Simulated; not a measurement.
# B2Pb6, PBE: a self-consistent calculation at fixed positions

Program: an electronic-structure code (development build), plane waves with its own PAW datasets. The cell is a known structure type with other elements put in, then strained and with its atoms displaced. It was generated, and needn't be a real material.

## Input

Lengths are in Å, energies in eV and positions fractional. Keys for the starting density, mixing and convergence are left out.

```yaml
crystal:
  lattice:
    - [3.644849, 0.012997, 0.006322]
    - [1.801483, -5.753745, 0.077284]
    - [-0.015876, 0.115534, -9.273673]
  atoms:
    - { symbol: B, position: [0.737463, 0.520213, 0.751616] }
    - { symbol: B, position: [0.271579, 0.489193, 0.249475] }
    - { symbol: Pb, position: [0.429508, 0.151127, 0.745852] }
    - { symbol: Pb, position: [0.574806, 0.840599, 0.256535] }
    - { symbol: Pb, position: [0.136793, 0.728072, 0.939646] }
    - { symbol: Pb, position: [0.861674, 0.275598, 0.444503] }
    - { symbol: Pb, position: [0.889068, 0.266668, 0.06149] }
    - { symbol: Pb, position: [0.097783, 0.743733, 0.558794] }
kpoints:
  mp_grid: { grid: [5, 3, 2], shift: [0.5, 0.0, 0.5] }
magnetization:
  spin_polarized: false
scf:
  occupations: { method: fermi_dirac }
  lower_state_search: "off"
hamiltonian:
  pseudopotentials: { kind: paw }
  xc: pbe
basis:
  ecutwfc: 420
```

## Result

- Free energy: -71744.4612 eV per cell, -8968.0576 eV per atom (its zero depends on the PAW datasets)
- Energy extrapolated to zero smearing: -71744.3835 eV per cell
- Valence electrons: 90
- k-points at the start of the run: 15
- Spin: not polarised

Electrons near each atom are the smooth valence density's integral over a sphere (radii in Å: B 1.15, Pb 1.40). The spheres may overlap, only waves up to 11 Å⁻¹ are summed, and the values aren't ionic charges.

| Atom | Electrons |
|---|---|
| B 1 | 2.25 |
| B 2 | 2.27 |
| Pb 3 | 11.98 |
| Pb 4 | 11.99 |
| Pb 5 | 11.97 |
| Pb 6 | 11.97 |
| Pb 7 | 11.97 |
| Pb 8 | 11.98 |

Long-wave Fourier components of the smooth valence density, as its integral over the cell times exp(-iG·r), in electrons:

| h k l | d, Å | Re | Im |
|---|---|---|---|
| 0 0 1 | 9.271 | -1.05 | 0.17 |
| 0 1 0 | 5.759 | 2.93 | 0.57 |
| 0 1 -1 | 4.948 | -2.72 | -0.99 |
| 0 1 1 | 4.837 | 1.04 | 0.59 |
| 0 0 2 | 4.636 | 5.54 | -0.09 |
| 0 1 -2 | 3.657 | -7.79 | 0.33 |
| 0 1 2 | 3.567 | -10.8 | -1.19 |
| 1 0 0 | 3.482 | 8.97 | 0.83 |
| 1 1 0 | 3.468 | 5.82 | -0.17 |
| 1 0 1 | 3.264 | 12.2 | -2.18 |
| 1 1 -1 | 3.260 | 14.9 | -0.88 |
| 1 0 -1 | 3.255 | -12.1 | -2.61 |
| 1 1 1 | 3.236 | -13.6 | -1.27 |
| 0 0 3 | 3.091 | 0.52 | 0.14 |

This state isn't known to be the ground state.
